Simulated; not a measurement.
# Rh2TbSi2, PBE: a self-consistent calculation at fixed positions

Program: an electronic-structure code (development build), plane waves with its own PAW datasets. The cell is strained, with displaced atoms. It was generated, and needn't be a real material.

## Input

Lengths are in Å, energies in eV and positions fractional. Keys for the starting density, mixing and convergence are left out.

```yaml
crystal:
  lattice:
    - [-0.005149, 4.025653, 0.018261]
    - [4.028313, -0.005149, -0.053014]
    - [2.076914, 1.987749, -5.026288]
  atoms:
    - { symbol: Rh, position: [0.746207, 0.250646, 0.499017] }
    - { symbol: Rh, position: [0.254796, 0.745098, 0.504725] }
    - { symbol: Tb, position: [0.997524, 0.988645, 0.012098] }
    - { symbol: Si, position: [0.361134, 0.370554, 0.262785] }
    - { symbol: Si, position: [0.618059, 0.630654, 0.767653] }
kpoints:
  mp_grid: { grid: [5, 5, 4], shift: [0.5, 0.0, 0.0] }
magnetization:
  spin_polarized: true
scf:
  occupations: { method: fermi_dirac }
hamiltonian:
  pseudopotentials: { kind: paw }
  xc: pbe
basis:
  ecutwfc: 420
```

## Result

- Free energy: -24026.5763 eV per cell, -4805.3153 eV per atom (its zero depends on the PAW datasets)
- Energy extrapolated to zero smearing: -24026.4634 eV per cell
- Valence electrons: 61
- k-points at the start of the run: 51
- Spin: collinear
- Total spin moment of the cell: about 5.9 μB

Electrons near each atom are the smooth valence density's integral over a sphere (radii in Å: Rh 1.40, Tb 1.40, Si 1.40). The spheres may overlap, only waves up to 11 Å⁻¹ are summed, and the values aren't ionic charges. The spin moments are the program's own, from other spheres that don't overlap.

| Atom | Electrons | Spin moment, μB |
|---|---|---|
| Rh 1 | 16.64 | 0.02 |
| Rh 2 | 16.63 | 0.02 |
| Tb 3 | 16.76 | 5.87 |
| Si 4 | 4.05 | 0.00 |
| Si 5 | 3.85 | -0.01 |

Long-wave Fourier components of the smooth valence density, as its integral over the cell times exp(-iG·r), in electrons:

| h k l | d, Å | Re | Im |
|---|---|---|---|
| 0 0 1 | 5.008 | -13.1 | -0.85 |
| 0 1 1 | 3.771 | 10.8 | 0.21 |
| 1 0 0 | 3.747 | 10.3 | 0.04 |
| 1 0 1 | 3.724 | 11.9 | -0.75 |
| 0 1 0 | 3.703 | 10.5 | 0.96 |
| 1 -1 0 | 2.850 | -7.65 | -0.13 |
| 1 1 1 | 2.844 | -7.63 | 0.08 |
| 0 1 2 | 2.604 | 11.4 | -0.99 |
| 1 0 -1 | 2.581 | 11.1 | 1.07 |
| 1 0 2 | 2.558 | 9.59 | -1.44 |
| 0 1 -1 | 2.538 | 11.3 | 1.55 |
| 1 -1 -1 | 2.504 | 27.7 | 0.11 |
| 0 0 2 | 2.504 | 26.4 | -1.67 |
| 1 1 2 | 2.486 | 27.5 | -0.88 |

This state isn't known to be the ground state. An open f shell has many self-consistent states, and a run often ends in a higher one.
